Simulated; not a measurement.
# Pb3Lu, PBE: a self-consistent calculation at fixed positions

Program: an electronic-structure code (development build), plane waves with its own PAW datasets. The cell is a known structure type with other elements put in, at an estimated volume. It was generated, and needn't be a real material.

## Input

Lengths are in Å, energies in eV and positions fractional. Keys for the starting density, mixing and convergence are left out.

```yaml
crystal:
  lattice:
    - [4.780958, 0.0, 0.0]
    - [0.0, 4.780958, 0.0]
    - [0.0, 0.0, 4.780958]
  atoms:
    - { symbol: Pb, position: [0.0, 0.5, 0.5] }
    - { symbol: Pb, position: [0.5, 0.0, 0.5] }
    - { symbol: Pb, position: [0.5, 0.5, 0.0] }
    - { symbol: Lu, position: [0.0, 0.0, 0.0] }
kpoints:
  mp_grid: { grid: [4, 4, 4], shift: [0.5, 0.5, 0.5] }
magnetization:
  spin_polarized: false
scf:
  occupations: { method: gaussian, width: 0.0234 }
  lower_state_search: "off"
hamiltonian:
  pseudopotentials: { kind: paw }
  xc: pbe
basis:
  ecutwfc: 420
```

## Result

- Free energy: -50452.2906 eV per cell, -12613.0727 eV per atom (its zero depends on the PAW datasets)
- Energy extrapolated to zero smearing: -50452.2906 eV per cell
- Valence electrons: 67
- k-points at the start of the run: 4
- Spin: not polarised

Electrons near each atom are the smooth valence density's integral over a sphere (radii in Å: Pb 1.40, Lu 1.40). The spheres may overlap, only waves up to 11 Å⁻¹ are summed, and the values aren't ionic charges.

| Atom | Electrons |
|---|---|
| Pb 1 | 12.08 |
| Pb 2 | 12.08 |
| Pb 3 | 12.08 |
| Lu 4 | 22.79 |

Long-wave Fourier components of the smooth valence density, as its integral over the cell times exp(-iG·r), in electrons:

| h k l | d, Å | Re | Im |
|---|---|---|---|
| 0 0 1 | 4.781 | 10.3 | 0.00 |
| 0 1 0 | 4.781 | 10.3 | 0.00 |
| 1 0 0 | 4.781 | 10.3 | 0.00 |
| 0 1 1 | 3.381 | 9.79 | 0.00 |
| 0 1 -1 | 3.381 | 9.79 | 0.00 |
| 1 0 1 | 3.381 | 9.79 | 0.00 |
| 1 0 -1 | 3.381 | 9.79 | 0.00 |
| 1 1 0 | 3.381 | 9.79 | 0.00 |
| 1 -1 0 | 3.381 | 9.79 | 0.00 |
| 1 1 1 | 2.760 | 36.7 | 0.00 |
| 1 1 -1 | 2.760 | 36.7 | 0.00 |
| 1 -1 1 | 2.760 | 36.7 | 0.00 |
| 1 -1 -1 | 2.760 | 36.7 | 0.00 |
| 0 0 2 | 2.390 | 31.6 | 0.00 |

This state isn't known to be the ground state.
